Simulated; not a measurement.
# Au, BLYP: a self-consistent calculation at fixed positions

Program: an electronic-structure code (development build), plane waves with its own PAW datasets. The system is an isolated atom, molecule or cluster in a periodic box.

## Input

Lengths are in Å, energies in eV and positions fractional. Keys for the starting density, mixing and convergence are left out.

```yaml
crystal:
  lattice:
    - [9.656975, 0.0, 0.0]
    - [0.0, 9.656975, 0.0]
    - [0.0, 0.0, 9.656975]
  atoms:
    - { symbol: Au, position: [0.5, 0.5, 0.5], spin: 1.0 }
kpoints:
  mp_grid: { grid: [1, 1, 1], shift: [0.0, 0.0, 0.0] }
magnetization:
  spin_polarized: true
scf:
  occupations: { method: gaussian, width: 0.0233 }
hamiltonian:
  pseudopotentials: { kind: paw }
  xc: blyp
basis:
  ecutwfc: 420
```

## Result

- Free energy: -13173.7050 eV per cell, -13173.7050 eV per atom (its zero depends on the PAW datasets)
- Energy extrapolated to zero smearing: -13173.7050 eV per cell
- Valence electrons: 19
- k-points at the start of the run: 1
- Spin: collinear
- Total spin moment of the cell: about 1.0 μB

Electrons near each atom are the smooth valence density's integral over a sphere (radii in Å: Au 1.40). The spheres may overlap, only waves up to 11 Å⁻¹ are summed, and the values aren't ionic charges. The spin moments are the program's own, from other spheres that don't overlap.

| Atom | Electrons | Spin moment, μB |
|---|---|---|
| Au 1 | 17.53 | 1.00 |

Long-wave Fourier components of the smooth valence density, as its integral over the cell times exp(-iG·r), in electrons:

| h k l | d, Å | Re | Im |
|---|---|---|---|
| 0 0 1 | 9.657 | -18.0 | 0.00 |
| 0 1 0 | 9.657 | -18.0 | 0.00 |
| 1 0 0 | 9.657 | -18.0 | 0.00 |
| 0 1 1 | 6.829 | 17.1 | 0.00 |
| 0 1 -1 | 6.829 | 17.1 | 0.00 |
| 1 0 1 | 6.829 | 17.1 | 0.00 |
| 1 0 -1 | 6.829 | 17.1 | 0.00 |
| 1 1 0 | 6.829 | 17.1 | 0.00 |
| 1 -1 0 | 6.829 | 17.1 | 0.00 |
| 1 1 1 | 5.575 | -16.3 | 0.00 |
| 1 1 -1 | 5.575 | -16.3 | 0.00 |
| 1 -1 1 | 5.575 | -16.3 | 0.00 |
| 1 -1 -1 | 5.575 | -16.3 | 0.00 |
| 0 0 2 | 4.829 | 15.6 | 0.00 |

This state isn't known to be the ground state.
